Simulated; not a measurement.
# Ba4As4Zn2, PBE: a self-consistent calculation at fixed positions

Program: an electronic-structure code (development build), plane waves with its own PAW datasets. The cell is strained, with displaced atoms. It was generated, and needn't be a real material.

## Input

Lengths are in Å, energies in eV and positions fractional. Keys for the starting density, mixing and convergence are left out.

```yaml
crystal:
  lattice:
    - [0.078208, -0.175938, 6.463049]
    - [6.914993, -3.597977, 3.404129]
    - [6.745804, 3.420737, -3.243922]
  atoms:
    - { symbol: Ba, position: [0.302349, 0.073715, 0.675273] }
    - { symbol: Ba, position: [0.739265, 0.948505, 0.355225] }
    - { symbol: Ba, position: [0.212567, 0.669688, 0.056698] }
    - { symbol: Ba, position: [0.796652, 0.330974, 0.946309] }
    - { symbol: As, position: [0.300187, 0.770398, 0.428074] }
    - { symbol: As, position: [0.69205, 0.194609, 0.603345] }
    - { symbol: As, position: [0.243426, 0.385984, 0.833442] }
    - { symbol: As, position: [0.76893, 0.594246, 0.179244] }
    - { symbol: Zn, position: [0.234129, 0.531125, 0.479016] }
    - { symbol: Zn, position: [0.796516, 0.481665, 0.531765] }
kpoints:
  mp_grid: { grid: [4, 3, 3], shift: [0.5, 0.5, 0.0] }
magnetization:
  spin_polarized: false
scf:
  occupations: { method: fermi_dirac }
  lower_state_search: "off"
hamiltonian:
  pseudopotentials: { kind: paw }
  xc: pbe
basis:
  ecutwfc: 420
```

## Result

- Free energy: -49869.2681 eV per cell, -4986.9268 eV per atom (its zero depends on the PAW datasets)
- Energy extrapolated to zero smearing: -49869.2653 eV per cell
- Valence electrons: 124
- k-points at the start of the run: 18
- Spin: not polarised

Electrons near each atom are the smooth valence density's integral over a sphere (radii in Å: Ba 1.40, As 1.40, Zn 1.40). The spheres may overlap, only waves up to 11 Å⁻¹ are summed, and the values aren't ionic charges.

| Atom | Electrons |
|---|---|
| Ba 1 | 7.39 |
| Ba 2 | 7.40 |
| Ba 3 | 7.40 |
| Ba 4 | 7.41 |
| As 5 | 14.29 |
| As 6 | 14.10 |
| As 7 | 14.13 |
| As 8 | 14.07 |
| Zn 9 | 11.55 |
| Zn 10 | 11.32 |

Long-wave Fourier components of the smooth valence density, as the integral over the cell of the density times exp(-iG·r), in electrons:

| h k l | d, Å | Re | Im |
|---|---|---|---|
| 0 1 1 | 6.827 | 30.2 | -0.90 |
| 0 1 0 | 6.174 | -30.2 | -0.74 |
| 0 0 1 | 6.050 | -25.7 | 3.14 |
| 1 1 0 | 5.888 | 5.97 | 4.02 |
| 1 0 -1 | 5.785 | -4.77 | 2.78 |
| 1 1 -1 | 4.824 | -3.97 | -1.32 |
| 1 0 0 | 4.571 | -1.65 | -0.44 |
| 1 2 0 | 4.006 | 19.8 | 9.33 |
| 1 0 -2 | 3.876 | -27.7 | -5.40 |
| 0 2 1 | 3.833 | -17.9 | 3.12 |
| 1 -1 -1 | 3.800 | 26.2 | -1.35 |
| 1 1 1 | 3.797 | -23.7 | -4.34 |
| 1 2 1 | 3.760 | 7.90 | -2.90 |
| 0 1 2 | 3.745 | -18.7 | 4.93 |

This state isn't known to be the ground state.
